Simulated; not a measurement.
# K2NaAlF5, r2SCAN: a self-consistent calculation at fixed positions

Program: an electronic-structure code (development build), plane waves with its own PAW datasets. The cell is a crystal's, with a point defect. It was generated, and needn't be a real material.

## Input

Lengths are in Å, energies in eV and positions fractional. Keys for the starting density, mixing and convergence are left out.

```yaml
crystal:
  lattice:
    - [0.011967, 4.050215, 4.06697]
    - [4.068939, 0.018844, 4.060093]
    - [4.061445, 4.035843, 0.026339]
  atoms:
    - { symbol: K, position: [0.253296, 0.249898, 0.248624] }
    - { symbol: K, position: [0.745387, 0.750661, 0.752716] }
    - { symbol: Na, position: [0.499867, 0.505292, 0.501727] }
    - { symbol: Al, position: [0.002817, 0.000352, 0.004653] }
    - { symbol: F, position: [0.77636, 0.220025, 0.223939] }
    - { symbol: F, position: [0.228272, 0.76954, 0.220786] }
    - { symbol: F, position: [0.222792, 0.781966, 0.771784] }
    - { symbol: F, position: [0.781877, 0.226087, 0.771986] }
    - { symbol: F, position: [0.219911, 0.22804, 0.783435] }
kpoints:
  mp_grid: { grid: [4, 4, 4], shift: [0.0, 0.0, 0.5] }
magnetization:
  spin_polarized: false
scf:
  occupations: { method: fermi_dirac }
  lower_state_search: "off"
hamiltonian:
  pseudopotentials: { kind: paw }
  xc: r2scan
basis:
  ecutwfc: 500
```

## Result

- Free energy: -9175.5684 eV per cell, -1019.5076 eV per atom (its zero depends on the PAW datasets)
- Energy extrapolated to zero smearing: -9175.5344 eV per cell
- Valence electrons: 65
- k-points at the start of the run: 32
- Spin: not polarised

Electrons near each atom are the smooth valence density's integral over a sphere (radii in Å: K 1.40, Na 1.40, Al 1.40, F 0.96). The spheres may overlap, only waves up to 11 Å⁻¹ are summed, and the values aren't ionic charges.

| Atom | Electrons |
|---|---|
| K 1 | 7.84 |
| K 2 | 7.84 |
| Na 3 | 8.47 |
| Al 4 | 4.25 |
| F 5 | 6.79 |
| F 6 | 6.80 |
| F 7 | 6.78 |
| F 8 | 6.79 |
| F 9 | 6.80 |

Long-wave Fourier components of the smooth valence density, as its integral over the cell times exp(-iG·r), in electrons:

| h k l | d, Å | Re | Im |
|---|---|---|---|
| 1 1 1 | 4.696 | -0.72 | -5.97 |
| 1 0 0 | 4.678 | -1.15 | -6.31 |
| 0 1 0 | 4.667 | -1.19 | -6.02 |
| 0 0 1 | 4.655 | -0.84 | 6.32 |
| 0 1 1 | 4.059 | 2.85 | -0.36 |
| 1 1 0 | 4.050 | 14.7 | -2.50 |
| 1 0 1 | 4.034 | 2.82 | 0.06 |
| 1 2 1 | 2.874 | 11.9 | -1.73 |
| 2 1 1 | 2.870 | 12.0 | -1.46 |
| 1 1 2 | 2.863 | 1.59 | -1.47 |
| 1 0 -1 | 2.860 | 12.0 | -2.38 |
| 1 -1 0 | 2.860 | 1.56 | 0.93 |
| 0 1 -1 | 2.846 | 11.8 | -2.03 |
| 1 2 2 | 2.452 | -8.46 | -4.31 |

This state isn't known to be the ground state.
